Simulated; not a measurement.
# W2Ru6, PBE0: a self-consistent calculation at fixed positions

Program: an electronic-structure code (development build), plane waves with its own PAW datasets. The cell is a known structure type with other elements put in, at an estimated volume. It was generated, and needn't be a real material.

## Input

Lengths are in Å, energies in eV and positions fractional. Keys for the starting density, mixing and convergence are left out.

```yaml
crystal:
  lattice:
    - [2.78182, 4.81825, 0.0]
    - [-2.78182, 4.81825, 0.0]
    - [0.0, 0.0, 4.435821]
  atoms:
    - { symbol: W, position: [0.3333, 0.3334, 0.25] }
    - { symbol: W, position: [0.6666, 0.6667, 0.75] }
    - { symbol: Ru, position: [0.833, 0.833, 0.25] }
    - { symbol: Ru, position: [0.167, 0.666, 0.75] }
    - { symbol: Ru, position: [0.334, 0.833, 0.25] }
    - { symbol: Ru, position: [0.167, 0.167, 0.75] }
    - { symbol: Ru, position: [0.833, 0.334, 0.25] }
    - { symbol: Ru, position: [0.666, 0.167, 0.75] }
kpoints:
  mp_grid: { grid: [2, 2, 3], shift: [0, 0, 0] }
magnetization:
  spin_polarized: false
scf:
  occupations: { method: cold, width: 0.1077 }
hamiltonian:
  pseudopotentials: { kind: paw }
  xc: pbe0
basis:
  ecutwfc: 420
```

## Result

The hybrid ran on the mesh above. Its free energy and density were then corrected to a 4×4×4 mesh, by adding the change that a PBE run showed between the two meshes.

- Free energy: -56045.3720 eV per cell, -7005.6715 eV per atom (its zero depends on the PAW datasets)
- Valence electrons: 124
- k-points at the start of the run: 6
- Spin: not polarised

Electrons near each atom are the smooth valence density's integral over a sphere (radii in Å: W 1.40, Ru 1.40). The spheres may overlap, only waves up to 11 Å⁻¹ are summed, and the values aren't ionic charges.

| Atom | Electrons |
|---|---|
| W 1 | 12.40 |
| W 2 | 12.40 |
| Ru 3 | 15.31 |
| Ru 4 | 15.31 |
| Ru 5 | 15.31 |
| Ru 6 | 15.31 |
| Ru 7 | 15.31 |
| Ru 8 | 15.31 |

Long-wave Fourier components of the smooth valence density, as its integral over the cell times exp(-iG·r), in electrons:

| h k l | d, Å | Re | Im |
|---|---|---|---|
| 0 1 0 | 4.818 | 2.15 | 0.00 |
| 1 0 0 | 4.818 | 2.15 | 0.00 |
| 1 1 0 | 4.818 | 2.16 | 0.00 |
| 0 1 1 | 3.263 | 4.31 | 0.00 |
| 0 1 -1 | 3.263 | -4.31 | 0.00 |
| 1 0 1 | 3.263 | 4.31 | 0.00 |
| 1 0 -1 | 3.263 | -4.31 | 0.00 |
| 1 1 1 | 3.263 | -4.31 | 0.00 |
| 1 1 -1 | 3.263 | 4.31 | 0.00 |
| 1 -1 0 | 2.782 | -4.66 | 0.01 |
| 1 2 0 | 2.782 | -4.66 | 0.00 |
| 2 1 0 | 2.782 | -4.66 | 0.00 |
| 0 2 0 | 2.409 | -27.9 | 0.00 |
| 2 0 0 | 2.409 | -27.9 | 0.00 |

This state isn't known to be the ground state.
